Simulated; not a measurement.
# Rh2La2, BLYP with spin-orbit coupling: a self-consistent calculation at fixed positions

Program: an electronic-structure code (development build), plane waves with its own PAW datasets. The cell is a known structure type with other elements put in, at an estimated volume. It was generated, and needn't be a real material.

## Input

Lengths are in Å, energies in eV and positions fractional. Keys for the starting density, mixing and convergence are left out.

```yaml
crystal:
  lattice:
    - [5.648066, 0.0, 0.0]
    - [0.0, 5.144604, 0.0]
    - [-0.417434, 0.0, 3.500665]
  atoms:
    - { symbol: Rh, position: [0.193, 0.75, 0.0525], spin: 1, spin_axis: [-0.11841, 0.0, 0.99297] }
    - { symbol: Rh, position: [0.807, 0.25, 0.9475], spin: 1, spin_axis: [-0.11841, 0.0, 0.99297] }
    - { symbol: La, position: [0.279, 0.25, 0.5274] }
    - { symbol: La, position: [0.721, 0.75, 0.4726] }
kpoints:
  mp_grid: { grid: [3, 4, 5], shift: [0.0, 0.5, 0.0] }
magnetization:
  noncollinear: true
  spin_orbit: true
scf:
  occupations: { method: fermi_dirac, width: 0.0158 }
hamiltonian:
  pseudopotentials: { kind: paw_fr }
  xc: blyp
basis:
  ecutwfc: 420
```

## Result

- Free energy: -25389.5267 eV per cell, -6347.3817 eV per atom (its zero depends on the PAW datasets)
- Energy extrapolated to zero smearing: -25389.5260 eV per cell
- Valence electrons: 56
- k-points at the start of the run: 16
- Spin: spinor wavefunctions, with every site's spin moment under 0.01 μB

Electrons near each atom are the smooth valence density's integral over a sphere (radii in Å: Rh 1.40, La 1.40). The spheres may overlap, only waves up to 11 Å⁻¹ are summed, and the values aren't ionic charges.

| Atom | Electrons |
|---|---|
| Rh 1 | 16.15 |
| Rh 2 | 16.15 |
| La 3 | 8.27 |
| La 4 | 8.27 |

Long-wave Fourier components of the smooth valence density, as the integral over the cell of the density times exp(-iG·r), in electrons:

| h k l | d, Å | Re | Im |
|---|---|---|---|
| 1 0 0 | 5.608 | 7.56 | 0.00 |
| 1 1 0 | 3.791 | 12.8 | 0.00 |
| 1 -1 0 | 3.791 | -12.8 | 0.00 |
| 0 0 1 | 3.501 | 12.9 | 0.00 |
| 1 0 -1 | 3.141 | 14.2 | 0.00 |
| 0 1 1 | 2.894 | 8.09 | 0.00 |
| 0 1 -1 | 2.894 | -8.09 | 0.00 |
| 1 0 1 | 2.823 | 2.98 | 0.00 |
| 2 0 0 | 2.804 | -22.0 | 0.00 |
| 1 1 -1 | 2.681 | 21.5 | 0.00 |
| 1 -1 -1 | 2.681 | -21.5 | 0.00 |
| 0 2 0 | 2.572 | -24.4 | 0.00 |
| 1 1 1 | 2.475 | 22.8 | 0.00 |
| 1 -1 1 | 2.475 | -22.8 | 0.00 |

This state isn't known to be the ground state.
